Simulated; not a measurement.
# I2Cd4As6, a composed functional: a self-consistent calculation at fixed positions

Program: an electronic-structure code (development build), plane waves with its own PAW datasets. The cell is a slab in vacuum. It was generated, and needn't be a real material.

## Input

Lengths are in Å, energies in eV and positions fractional. Keys for the starting density, mixing and convergence are left out.

```yaml
crystal:
  lattice:
    - [6.386826, 0.0, 0.0]
    - [-0.812205, 6.316368, 0.0]
    - [0.0, 0.0, 23.51670676]
  atoms:
    - { symbol: I, position: [0.735371, 0.978368, 0.5443973] }
    - { symbol: I, position: [0.881542, 0.667826, 0.3754626] }
    - { symbol: Cd, position: [0.251668, 0.958323, 0.55268276] }
    - { symbol: Cd, position: [0.876207, 0.165862, 0.38271316] }
    - { symbol: Cd, position: [0.748558, 0.43686, 0.52722807] }
    - { symbol: Cd, position: [0.359167, 0.652862, 0.36144517] }
    - { symbol: As, position: [0.235631, 0.115015, 0.45441626] }
    - { symbol: As, position: [0.202722, 0.302745, 0.61363565] }
    - { symbol: As, position: [0.121196, 0.540121, 0.53033747] }
    - { symbol: As, position: [0.450874, 0.048753, 0.37605778] }
    - { symbol: As, position: [0.583592, 0.433482, 0.63855483] }
    - { symbol: As, position: [0.37316, 0.473029, 0.47635481] }
kpoints:
  mp_grid: { grid: [3, 3, 1], shift: [0.5, 0.5, 0.0] }
magnetization:
  spin_polarized: false
scf:
  occupations: { method: fermi_dirac, width: 0.013 }
  lower_state_search: "off"
hamiltonian:
  pseudopotentials: { kind: paw }
  xc: { exchange: { pbe: 0.2, slater: 0.8 }, correlation: lyp }
efield:
  axis: 3
  dipole_correction: true
basis:
  ecutwfc: 420
```

## Result

- Free energy: -75621.4810 eV per cell, -6301.7901 eV per atom (its zero depends on the PAW datasets)
- Energy extrapolated to zero smearing: -75621.4809 eV per cell
- Valence electrons: 204
- k-points at the start of the run: 5
- Spin: not polarised

Electrons near each atom are the smooth valence density's integral over a sphere (radii in Å: I 1.40, Cd 1.40, As 1.40). The spheres may overlap, only waves up to 11 Å⁻¹ are summed, and the values aren't ionic charges.

| Atom | Electrons |
|---|---|
| I 1 | 15.04 |
| I 2 | 15.02 |
| Cd 3 | 18.77 |
| Cd 4 | 18.58 |
| Cd 5 | 18.82 |
| Cd 6 | 18.64 |
| As 7 | 14.14 |
| As 8 | 13.85 |
| As 9 | 14.42 |
| As 10 | 14.00 |
| As 11 | 13.67 |
| As 12 | 14.34 |

Long-wave Fourier components of the smooth valence density, as its integral over the cell times exp(-iG·r), in electrons:

| h k l | d, Å | Re | Im |
|---|---|---|---|
| 0 0 1 | 23.517 | -169 | -18.8 |
| 0 0 2 | 11.758 | 85.5 | 20.2 |
| 0 0 3 | 7.839 | -2.95 | 0.44 |
| 1 0 0 | 6.335 | -8.44 | -18.9 |
| 0 1 0 | 6.316 | -13.1 | -18.3 |
| 1 0 1 | 6.117 | 4.60 | 14.8 |
| 1 0 -1 | 6.117 | 3.47 | 19.7 |
| 0 1 1 | 6.100 | 24.3 | 5.95 |
| 0 1 -1 | 6.100 | -5.98 | 27.6 |
| 0 0 4 | 5.879 | -36.6 | -32.4 |
| 1 0 2 | 5.577 | 3.68 | -10.8 |
| 1 0 -2 | 5.577 | 6.42 | -15.1 |
| 0 1 2 | 5.564 | -18.7 | 1.96 |
| 0 1 -2 | 5.564 | 15.4 | -26.3 |

This state isn't known to be the ground state.
